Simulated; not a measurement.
# CoN4, a composed functional: a self-consistent calculation at fixed positions

Program: an electronic-structure code (development build), plane waves with its own PAW datasets. The system is an isolated atom, molecule or cluster in a periodic box.

## Input

Lengths are in Å, energies in eV and positions fractional. Keys for the starting density, mixing and convergence are left out.

```yaml
crystal:
  lattice:
    - [12.133486, 0.0, 0.0]
    - [0.0, 12.133486, 0.0]
    - [0.0, 0.0, 12.133486]
  atoms:
    - { symbol: Co, position: [0.5, 0.5, 0.5] }
    - { symbol: "N", position: [0.584505938, 0.584505938, 0.584505938] }
    - { symbol: "N", position: [0.584505938, 0.415494062, 0.415494062] }
    - { symbol: "N", position: [0.415494062, 0.584505938, 0.415494062] }
    - { symbol: "N", position: [0.415494062, 0.415494062, 0.584505938] }
kpoints:
  mp_grid: { grid: [1, 1, 1], shift: [0.0, 0.0, 0.0] }
magnetization:
  spin_polarized: false
scf:
  occupations: { method: fermi_dirac }
  lower_state_search: "off"
hamiltonian:
  pseudopotentials: { kind: paw }
  xc: { exchange: { b88: 0.65, rpw86: 0.35 }, correlation: lyp }
basis:
  ecutwfc: 420
```

## Result

- Free energy: -6673.4541 eV per cell, -1334.6908 eV per atom (its zero depends on the PAW datasets)
- Energy extrapolated to zero smearing: -6673.2377 eV per cell
- Valence electrons: 37
- k-points at the start of the run: 1
- Spin: not polarised

Electrons near each atom are the smooth valence density's integral over a sphere (radii in Å: Co 1.39, N 1.02). The spheres may overlap, only waves up to 11 Å⁻¹ are summed, and the values aren't ionic charges.

| Atom | Electrons |
|---|---|
| Co 1 | 18.15 |
| N 2 | 4.34 |
| N 3 | 4.34 |
| N 4 | 4.34 |
| N 5 | 4.34 |

Long-wave Fourier components of the smooth valence density, as its integral over the cell times exp(-iG·r), in electrons:

| h k l | d, Å | Re | Im |
|---|---|---|---|
| 0 0 1 | 12.133 | -33.3 | 0.00 |
| 0 1 0 | 12.133 | -33.3 | 0.00 |
| 1 0 0 | 12.133 | -33.3 | 0.00 |
| 0 1 1 | 8.580 | 30.2 | 0.00 |
| 0 1 -1 | 8.580 | 30.2 | 0.00 |
| 1 0 1 | 8.580 | 30.2 | 0.00 |
| 1 0 -1 | 8.580 | 30.2 | 0.00 |
| 1 1 0 | 8.580 | 30.2 | 0.00 |
| 1 -1 0 | 8.580 | 30.2 | 0.00 |
| 1 1 1 | 7.005 | -27.5 | -2.44 |
| 1 1 -1 | 7.005 | -27.5 | 2.44 |
| 1 -1 1 | 7.005 | -27.5 | 2.44 |
| 1 -1 -1 | 7.005 | -27.5 | -2.44 |
| 0 0 2 | 6.067 | 24.1 | 0.00 |

This state isn't known to be the ground state.
